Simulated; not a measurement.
# Bi4, PBE: a self-consistent calculation at fixed positions

Program: an electronic-structure code (development build), plane waves with its own PAW datasets. The cell is a known structure type with other elements put in, then strained and with its atoms displaced. It was generated, and needn't be a real material.

## Input

Lengths are in Å, energies in eV and positions fractional. Keys for the starting density, mixing and convergence are left out.

```yaml
crystal:
  lattice:
    - [1.808164, 3.168239, -0.002242]
    - [-1.8424, 3.188005, 0.015581]
    - [-0.057716, 0.024938, 11.840151]
  atoms:
    - { symbol: Bi, position: [0.912662, 0.980179, 0.999709] }
    - { symbol: Bi, position: [0.987367, 0.987739, 0.462716] }
    - { symbol: Bi, position: [0.333116, 0.288976, 0.721122] }
    - { symbol: Bi, position: [0.76873, 0.647988, 0.275987] }
kpoints:
  mp_grid: { grid: [6, 6, 2], shift: [0.5, 0.5, 0.0] }
magnetization:
  spin_polarized: false
scf:
  occupations: { method: fermi_dirac }
  lower_state_search: "off"
hamiltonian:
  pseudopotentials: { kind: paw }
  xc: pbe
basis:
  ecutwfc: 420
```

## Result

- Free energy: -49584.9614 eV per cell, -12396.2403 eV per atom (its zero depends on the PAW datasets)
- Energy extrapolated to zero smearing: -49584.9139 eV per cell
- Valence electrons: 60
- k-points at the start of the run: 36
- Spin: not polarised

Electrons near each atom are the smooth valence density's integral over a sphere (radii in Å: Bi 1.40). The spheres may overlap, only waves up to 11 Å⁻¹ are summed, and the values aren't ionic charges.

| Atom | Electrons |
|---|---|
| Bi 1 | 12.65 |
| Bi 2 | 12.83 |
| Bi 3 | 12.65 |
| Bi 4 | 12.82 |

Long-wave Fourier components of the smooth valence density, as its integral over the cell times exp(-iG·r), in electrons:

| h k l | d, Å | Re | Im |
|---|---|---|---|
| 0 0 1 | 11.840 | -4.50 | -3.33 |
| 0 0 2 | 5.920 | 0.12 | 5.23 |
| 0 0 3 | 3.947 | 12.2 | -6.13 |
| 0 1 0 | 3.180 | 9.57 | 0.31 |
| 1 1 0 | 3.178 | 1.54 | 8.08 |
| 1 0 0 | 3.151 | 12.1 | 6.04 |
| 0 1 1 | 3.079 | 15.5 | 1.74 |
| 1 1 1 | 3.072 | -8.47 | 2.81 |
| 1 1 -1 | 3.066 | 9.85 | 4.06 |
| 0 1 -1 | 3.063 | -12.8 | -0.24 |
| 1 0 -1 | 3.050 | -15.1 | 10.2 |
| 1 0 1 | 3.040 | 14.3 | -3.18 |
| 0 0 4 | 2.960 | 24.1 | 6.70 |
| 0 1 2 | 2.814 | 14.9 | 5.00 |

This state isn't known to be the ground state.
